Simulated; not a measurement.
# O8Pr4Os2, a composed functional: a self-consistent calculation at fixed positions

Program: an electronic-structure code (development build), plane waves with its own PAW datasets. The cell is a known structure type with other elements put in, at an estimated volume. It was generated, and needn't be a real material.

## Input

Lengths are in Å, energies in eV and positions fractional. Keys for the starting density, mixing and convergence are left out.

```yaml
crystal:
  lattice:
    - [5.23680802, 0.0, 0.0]
    - [2.61840451, -6.35798377, 0.0]
    - [0.0, 0.0, -5.30563502]
  atoms:
    - { symbol: O, position: [0.329, 0.342, 0.5] }
    - { symbol: O, position: [0.171, 0.658, 0.0] }
    - { symbol: O, position: [0.671, 0.658, 0.5] }
    - { symbol: O, position: [0.829, 0.342, 0.0] }
    - { symbol: Pr, position: [0.134, 0.732, 0.516] }
    - { symbol: Pr, position: [0.366, 0.268, 0.016] }
    - { symbol: Pr, position: [0.866, 0.268, 0.484] }
    - { symbol: Pr, position: [0.634, 0.732, 0.984] }
    - { symbol: Os, position: [0.5, 0.0, 0.5] }
    - { symbol: Os, position: [0.0, 0.0, 0.0] }
    - { symbol: O, position: [0.668, 0.164, 0.75] }
    - { symbol: O, position: [0.832, 0.836, 0.25] }
    - { symbol: O, position: [0.332, 0.836, 0.25] }
    - { symbol: O, position: [0.168, 0.164, 0.75] }
kpoints:
  mp_grid: { grid: [4, 3, 4], shift: [0.0, 0.0, 0.5] }
magnetization:
  spin_polarized: false
scf:
  occupations: { method: fermi_dirac, width: 0.0116 }
  lower_state_search: standard
hamiltonian:
  pseudopotentials: { kind: paw }
  xc: { exchange: r2scan, correlation: pbesol }
basis:
  ecutwfc: 500
```

## Result

- Free energy: -55217.7014 eV per cell, -3944.1215 eV per atom (its zero depends on the PAW datasets)
- Energy extrapolated to zero smearing: -55217.6948 eV per cell
- Valence electrons: 132
- k-points at the start of the run: 14
- Spin: not polarised

Electrons near each atom are the smooth valence density's integral over a sphere (radii in Å: O 0.95, Pr 1.40, Os 1.40). The spheres may overlap, only waves up to 11 Å⁻¹ are summed, and the values aren't ionic charges.

| Atom | Electrons |
|---|---|
| O 1 | 5.70 |
| O 2 | 5.70 |
| O 3 | 5.70 |
| O 4 | 5.70 |
| Pr 5 | 10.85 |
| Pr 6 | 10.85 |
| Pr 7 | 10.85 |
| Pr 8 | 10.85 |
| Os 9 | 15.08 |
| Os 10 | 15.08 |
| O 11 | 5.95 |
| O 12 | 5.95 |
| O 13 | 5.95 |
| O 14 | 5.95 |

Long-wave Fourier components of the smooth valence density, as its integral over the cell times exp(-iG·r), in electrons:

| h k l | d, Å | Re | Im |
|---|---|---|---|
| 0 1 0 | 6.358 | 22.2 | 0.00 |
| 0 1 1 | 4.074 | 14.3 | 0.00 |
| 0 1 -1 | 4.074 | -14.3 | 0.00 |
| 1 0 1 | 3.577 | 11.9 | 0.00 |
| 1 0 -1 | 3.577 | 11.9 | 0.00 |
| 1 1 1 | 3.577 | 11.9 | 0.00 |
| 1 1 -1 | 3.577 | 11.9 | 0.00 |
| 0 2 0 | 3.179 | -20.8 | 0.00 |
| 1 2 1 | 2.799 | 16.1 | 0.00 |
| 1 2 -1 | 2.799 | 16.1 | 0.00 |
| 1 -1 1 | 2.799 | 16.1 | 0.00 |
| 1 -1 -1 | 2.799 | 16.1 | 0.00 |
| 0 2 1 | 2.727 | 14.9 | 0.00 |
| 0 2 -1 | 2.727 | -14.9 | 0.00 |

This state isn't known to be the ground state.
